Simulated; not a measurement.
# Cu2Ti2S4, a composed functional: a self-consistent calculation at fixed positions

Program: an electronic-structure code (development build), plane waves with its own PAW datasets. The cell is a known structure type with other elements put in, at an estimated volume. It was generated, and needn't be a real material.

## Input

Lengths are in Å, energies in eV and positions fractional. Keys for the starting density, mixing and convergence are left out.

```yaml
crystal:
  lattice:
    - [0.0, 5.36340867, 0.0]
    - [5.36340867, 0.0, 0.0]
    - [2.68170433, 2.68170433, -5.2831602]
  atoms:
    - { symbol: Cu, position: [0.0, 0.0, 0.0] }
    - { symbol: Cu, position: [0.75, 0.25, 0.5] }
    - { symbol: Ti, position: [0.5, 0.5, 0.0] }
    - { symbol: Ti, position: [0.25, 0.75, 0.5] }
    - { symbol: S, position: [0.375, 0.3854, 0.75] }
    - { symbol: S, position: [0.6146, 0.125, 0.25] }
    - { symbol: S, position: [0.875, 0.8646, 0.75] }
    - { symbol: S, position: [0.1354, 0.625, 0.25] }
kpoints:
  mp_grid: { grid: [4, 4, 4], shift: [0.0, 0.0, 0.5] }
magnetization:
  spin_polarized: false
scf:
  occupations: { method: methfessel_paxton, width: 0.1534 }
  lower_state_search: "off"
hamiltonian:
  pseudopotentials: { kind: paw }
  xc: { exchange: { pbe: 0.25, rpw86: 0.75 }, correlation: pbe }
basis:
  ecutwfc: 420
```

## Result

- Free energy: -21981.0443 eV per cell, -2747.6305 eV per atom (its zero depends on the PAW datasets)
- Energy extrapolated to zero smearing: -21981.0432 eV per cell
- Valence electrons: 86
- k-points at the start of the run: 11
- Spin: not polarised

Electrons near each atom are the smooth valence density's integral over a sphere (radii in Å: Cu 1.40, Ti 1.40, S 1.32). The spheres may overlap, only waves up to 11 Å⁻¹ are summed, and the values aren't ionic charges.

| Atom | Electrons |
|---|---|
| Cu 1 | 18.64 |
| Cu 2 | 18.64 |
| Ti 3 | 11.27 |
| Ti 4 | 11.27 |
| S 5 | 5.59 |
| S 6 | 5.59 |
| S 7 | 5.59 |
| S 8 | 5.59 |

Long-wave Fourier components of the smooth valence density, as its integral over the cell times exp(-iG·r), in electrons:

| h k l | d, Å | Re | Im |
|---|---|---|---|
| 0 1 1 | 4.783 | 6.95 | 6.95 |
| 1 0 1 | 4.783 | 6.95 | -6.95 |
| 0 1 0 | 4.783 | 6.95 | -6.95 |
| 1 0 0 | 4.783 | 6.95 | 6.95 |
| 1 1 0 | 3.081 | 44.3 | 11.1 |
| 1 1 2 | 3.081 | 44.3 | -11.1 |
| 1 -1 1 | 3.081 | 44.3 | 11.1 |
| 1 -1 -1 | 3.081 | 44.3 | -11.1 |
| 0 1 2 | 2.944 | 7.50 | -7.50 |
| 0 1 -1 | 2.944 | 7.50 | 7.50 |
| 1 0 2 | 2.944 | 7.50 | 7.50 |
| 1 0 -1 | 2.944 | 7.50 | -7.50 |
| 0 2 1 | 2.682 | 32.4 | 0.00 |
| 2 0 1 | 2.682 | 32.4 | 0.00 |

This state isn't known to be the ground state.
